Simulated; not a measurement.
# F2S2Ho2, a composed functional: a self-consistent calculation at fixed positions

Program: an electronic-structure code (development build), plane waves with its own PAW datasets. The cell is strained, with displaced atoms. It was generated, and needn't be a real material.

## Input

Lengths are in Å, energies in eV and positions fractional. Keys for the starting density, mixing and convergence are left out.

```yaml
crystal:
  lattice:
    - [3.803343, 0.00609, 0.004597]
    - [0.00609, 3.805928, 0.00832]
    - [0.008326, 0.01507, 6.921593]
  atoms:
    - { symbol: F, position: [0.731948, 0.242364, 0.994345] }
    - { symbol: F, position: [0.234516, 0.769776, 0.983544] }
    - { symbol: S, position: [0.288716, 0.232735, 0.652695] }
    - { symbol: S, position: [0.733952, 0.722752, 0.359083] }
    - { symbol: Ho, position: [0.276016, 0.264827, 0.217245] }
    - { symbol: Ho, position: [0.73008, 0.73367, 0.76665] }
kpoints:
  mp_grid: { grid: [5, 5, 3], shift: [0.5, 0.0, 0.5] }
magnetization:
  spin_polarized: false
scf:
  occupations: { method: fermi_dirac }
  lower_state_search: "off"
hamiltonian:
  pseudopotentials: { kind: paw }
  xc: { exchange: { rpw86: 0.65, slater: 0.35 }, correlation: pbesol }
basis:
  ecutwfc: 420
```

## Result

- Free energy: -25954.8403 eV per cell, -4325.8067 eV per atom (its zero depends on the PAW datasets)
- Energy extrapolated to zero smearing: -25954.1457 eV per cell
- Valence electrons: 68
- k-points at the start of the run: 38
- Spin: not polarised

Electrons near each atom are the smooth valence density's integral over a sphere (radii in Å: F 0.96, S 1.32, Ho 1.40). The spheres may overlap, only waves up to 11 Å⁻¹ are summed, and the values aren't ionic charges.

| Atom | Electrons |
|---|---|
| F 1 | 6.71 |
| F 2 | 6.70 |
| S 3 | 5.36 |
| S 4 | 5.35 |
| Ho 5 | 18.83 |
| Ho 6 | 18.89 |

Long-wave Fourier components of the smooth valence density, as its integral over the cell times exp(-iG·r), in electrons:

| h k l | d, Å | Re | Im |
|---|---|---|---|
| 0 0 1 | 6.921 | 12.9 | 1.47 |
| 0 1 0 | 3.806 | -2.23 | -0.07 |
| 1 0 0 | 3.803 | -5.85 | 0.18 |
| 0 0 2 | 3.461 | -18.3 | -1.10 |
| 0 1 1 | 3.341 | -23.1 | -1.03 |
| 1 0 1 | 3.337 | -23.0 | -1.47 |
| 1 0 -1 | 3.330 | 22.7 | -1.78 |
| 0 1 -1 | 3.329 | 24.5 | -2.31 |
| 1 1 0 | 2.695 | -18.2 | 0.75 |
| 1 -1 0 | 2.686 | 18.9 | -2.96 |
| 0 1 2 | 2.566 | -8.45 | -0.77 |
| 1 0 2 | 2.563 | -6.68 | 0.34 |
| 1 0 -2 | 2.557 | 13.5 | -1.24 |
| 0 1 -2 | 2.555 | 14.6 | -0.36 |

This state isn't known to be the ground state.
